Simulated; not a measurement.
# RuGeCa3, PBE0: a self-consistent calculation at fixed positions

Program: an electronic-structure code (development build), plane waves with its own PAW datasets. The cell is a known structure type with other elements put in, at an estimated volume. It was generated, and needn't be a real material.

## Input

Lengths are in Å, energies in eV and positions fractional. Keys for the starting density, mixing and convergence are left out.

```yaml
crystal:
  lattice:
    - [4.856837, 0.0, 0.0]
    - [0.0, 4.856837, 0.0]
    - [0.0, 0.0, 4.856837]
  atoms:
    - { symbol: Ru, position: [0.5, 0.5, 0.5] }
    - { symbol: Ge, position: [0.0, 0.0, 0.0] }
    - { symbol: Ca, position: [0.0, 0.5, 0.5] }
    - { symbol: Ca, position: [0.5, 0.0, 0.5] }
    - { symbol: Ca, position: [0.5, 0.5, 0.0] }
kpoints:
  mp_grid: { grid: [2, 2, 2], shift: [0, 0, 0] }
magnetization:
  spin_polarized: false
scf:
  occupations: { method: gaussian, width: 0.0791 }
hamiltonian:
  pseudopotentials: { kind: paw }
  xc: pbe0
basis:
  ecutwfc: 420
```

## Result

The hybrid ran on the mesh above. Its free energy and density were then corrected to a 4×4×4 mesh, by adding the change that a PBE run showed between the two meshes.

- Free energy: -15626.3355 eV per cell, -3125.2671 eV per atom (its zero depends on the PAW datasets)
- Valence electrons: 60
- k-points at the start of the run: 4
- Spin: not polarised

Electrons near each atom are the smooth valence density's integral over a sphere (radii in Å: Ru 1.40, Ge 1.40, Ca 1.40). The spheres may overlap, only waves up to 11 Å⁻¹ are summed, and the values aren't ionic charges.

| Atom | Electrons |
|---|---|
| Ru 1 | 15.84 |
| Ge 2 | 12.64 |
| Ca 3 | 8.86 |
| Ca 4 | 8.86 |
| Ca 5 | 8.86 |

Long-wave Fourier components of the smooth valence density, as its integral over the cell times exp(-iG·r), in electrons:

| h k l | d, Å | Re | Im |
|---|---|---|---|
| 0 0 1 | 4.857 | -8.95 | 0.00 |
| 0 1 0 | 4.857 | -8.95 | 0.00 |
| 1 0 0 | 4.857 | -8.95 | 0.00 |
| 0 1 1 | 3.434 | 15.2 | 0.00 |
| 0 1 -1 | 3.434 | 15.2 | 0.00 |
| 1 0 1 | 3.434 | 15.2 | 0.00 |
| 1 0 -1 | 3.434 | 15.2 | 0.00 |
| 1 1 0 | 3.434 | 15.2 | 0.00 |
| 1 -1 0 | 3.434 | 15.2 | 0.00 |
| 1 1 1 | 2.804 | 15.9 | 0.00 |
| 1 1 -1 | 2.804 | 15.9 | 0.00 |
| 1 -1 1 | 2.804 | 15.9 | 0.00 |
| 1 -1 -1 | 2.804 | 15.9 | 0.00 |
| 0 0 2 | 2.428 | 30.0 | 0.00 |

A later search on this cell and these settings reached a state 11 meV per atom lower, so the state above isn't the ground state.
